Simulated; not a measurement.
# SrNbO3, r2SCAN: a self-consistent calculation at fixed positions

Program: an electronic-structure code (development build), plane waves with its own PAW datasets. The cell is a known structure type with other elements put in, then strained and with its atoms displaced. It was generated, and needn't be a real material.

## Input

Lengths are in Å, energies in eV and positions fractional. Keys for the starting density, mixing and convergence are left out.

```yaml
crystal:
  lattice:
    - [3.950535, 0.000711, 0.002521]
    - [0.000711, 3.918042, -0.008877]
    - [0.002521, -0.008877, 3.936148]
  atoms:
    - { symbol: Sr, position: [0.96856, 0.013123, 0.008899] }
    - { symbol: Nb, position: [0.502552, 0.469874, 0.513375] }
    - { symbol: O, position: [0.491793, 0.983074, 0.508432] }
    - { symbol: O, position: [0.006222, 0.519294, 0.490149] }
    - { symbol: O, position: [0.482959, 0.491402, 0.990142] }
kpoints:
  mp_grid: { grid: [5, 5, 5], shift: [0.0, 0.0, 0.5] }
magnetization:
  spin_polarized: false
scf:
  occupations: { method: methfessel_paxton, width: 0.0599 }
  lower_state_search: "off"
hamiltonian:
  pseudopotentials: { kind: paw }
  xc: r2scan
basis:
  ecutwfc: 500
```

## Result

- Free energy: -9831.5083 eV per cell, -1966.3017 eV per atom (its zero depends on the PAW datasets)
- Energy extrapolated to zero smearing: -9831.5079 eV per cell
- Valence electrons: 41
- k-points at the start of the run: 63
- Spin: not polarised

Electrons near each atom are the smooth valence density's integral over a sphere (radii in Å: Sr 1.40, Nb 1.40, O 0.95). The spheres may overlap, only waves up to 11 Å⁻¹ are summed, and the values aren't ionic charges.

| Atom | Electrons |
|---|---|
| Sr 1 | 8.07 |
| Nb 2 | 12.46 |
| O 3 | 5.87 |
| O 4 | 5.84 |
| O 5 | 5.87 |

Long-wave Fourier components of the smooth valence density, as its integral over the cell times exp(-iG·r), in electrons:

| h k l | d, Å | Re | Im |
|---|---|---|---|
| 1 0 0 | 3.950 | -7.74 | 0.32 |
| 0 0 1 | 3.936 | -7.63 | 0.65 |
| 0 1 0 | 3.918 | -7.52 | -1.22 |
| 1 0 1 | 2.790 | 6.08 | -0.87 |
| 1 0 -1 | 2.787 | 5.93 | 2.18 |
| 0 1 -1 | 2.783 | 5.84 | 0.13 |
| 1 1 0 | 2.782 | 6.01 | 2.27 |
| 1 -1 0 | 2.781 | 5.78 | 0.00 |
| 0 1 1 | 2.771 | 5.98 | -0.92 |
| 1 -1 1 | 2.276 | 9.22 | 2.58 |
| 1 1 -1 | 2.275 | 9.10 | -0.38 |
| 1 1 1 | 2.270 | 9.04 | 0.58 |
| 1 -1 -1 | 2.267 | 9.01 | 1.60 |
| 2 0 0 | 1.975 | 14.7 | 1.43 |

This state isn't known to be the ground state.
